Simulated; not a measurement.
# Cs4F7BO2Te2, PBE: a self-consistent calculation at fixed positions

Program: an electronic-structure code (development build), plane waves with its own PAW datasets. The cell is a crystal's, with a point defect. It was generated, and needn't be a real material.

## Input

Lengths are in Å, energies in eV and positions fractional. Keys for the starting density, mixing and convergence are left out.

```yaml
crystal:
  lattice:
    - [6.849018, 0.010149, -0.007479]
    - [3.413413, -7.452873, -0.008097]
    - [0.008011, -0.004268, -7.347927]
  atoms:
    - { symbol: Cs, position: [0.568981, 0.868278, 0.75435] }
    - { symbol: Cs, position: [0.427782, 0.139293, 0.257229] }
    - { symbol: F, position: [0.122157, 0.218336, 0.940709] }
    - { symbol: F, position: [0.870185, 0.78924, 0.463888] }
    - { symbol: F, position: [0.332373, 0.787434, 0.04146] }
    - { symbol: F, position: [0.668297, 0.207084, 0.555732] }
    - { symbol: B, position: [0.866263, 0.784771, 0.042423] }
    - { symbol: F, position: [0.100889, 0.243265, 0.558956] }
    - { symbol: F, position: [0.667041, 0.221722, 0.942039] }
    - { symbol: F, position: [0.339004, 0.787402, 0.452813] }
    - { symbol: Cs, position: [0.243179, 0.510692, 0.749916] }
    - { symbol: Cs, position: [0.765831, 0.484507, 0.263389] }
    - { symbol: O, position: [0.768205, 0.465062, 0.740941] }
    - { symbol: O, position: [0.213853, 0.563782, 0.251366] }
    - { symbol: Te, position: [0.891028, 0.232096, 0.752075] }
    - { symbol: Te, position: [0.113952, 0.787309, 0.246123] }
kpoints:
  mp_grid: { grid: [3, 3, 3], shift: [0.5, 0.5, 0.0] }
magnetization:
  spin_polarized: true
scf:
  occupations: { method: methfessel_paxton, width: 0.0315 }
hamiltonian:
  pseudopotentials: { kind: paw }
  xc: pbe
total_charge: -1
basis:
  ecutwfc: 420
```

## Result

- Free energy: -43588.2727 eV per cell, -2724.2670 eV per atom (its zero depends on the PAW datasets)
- Energy extrapolated to zero smearing: -43588.2727 eV per cell
- Valence electrons: 133
- k-points at the start of the run: 14
- Spin: collinear
- Total spin moment of the cell: about 3.0 μB

Electrons near each atom are the smooth valence density's integral over a sphere (radii in Å: Cs 1.40, F 0.96, B 1.15, O 0.95, Te 1.40). The spheres may overlap, only waves up to 11 Å⁻¹ are summed, and the values aren't ionic charges. The spin moments are the program's own, from other spheres that don't overlap.

| Atom | Electrons | Spin moment, μB |
|---|---|---|
| Cs 1 | 6.73 | 0.06 |
| Cs 2 | 6.71 | 0.02 |
| F 3 | 6.70 | 0.00 |
| F 4 | 6.67 | 0.04 |
| F 5 | 6.69 | 0.04 |
| F 6 | 6.68 | 0.00 |
| B 7 | 2.44 | 0.99 |
| F 8 | 6.72 | 0.00 |
| F 9 | 6.69 | 0.01 |
| F 10 | 6.69 | 0.07 |
| Cs 11 | 6.71 | 0.02 |
| Cs 12 | 6.70 | 0.03 |
| O 13 | 5.79 | 0.01 |
| O 14 | 5.88 | 0.10 |
| Te 15 | 14.71 | 0.00 |
| Te 16 | 14.90 | 0.03 |

Long-wave Fourier components of the smooth valence density, as its integral over the cell times exp(-iG·r), in electrons:

| h k l | d, Å | Re | Im |
|---|---|---|---|
| 0 1 0 | 7.458 | -0.92 | -3.62 |
| 0 0 1 | 7.348 | -4.55 | 3.65 |
| 1 0 0 | 6.231 | 14.6 | -1.95 |
| 1 1 0 | 6.217 | 17.1 | -5.03 |
| 0 1 1 | 5.237 | 33.5 | -4.62 |
| 0 1 -1 | 5.231 | -33.0 | -1.81 |
| 1 0 1 | 4.756 | -25.5 | -3.45 |
| 1 1 1 | 4.752 | 23.1 | -5.29 |
| 1 0 -1 | 4.749 | 19.9 | -5.32 |
| 1 1 -1 | 4.740 | -16.9 | -0.97 |
| 1 -1 0 | 4.029 | -27.4 | 3.12 |
| 1 2 0 | 4.018 | -17.4 | 4.45 |
| 0 2 0 | 3.729 | -44.5 | 2.53 |
| 0 0 2 | 3.674 | -12.8 | 2.78 |

This state isn't known to be the ground state.
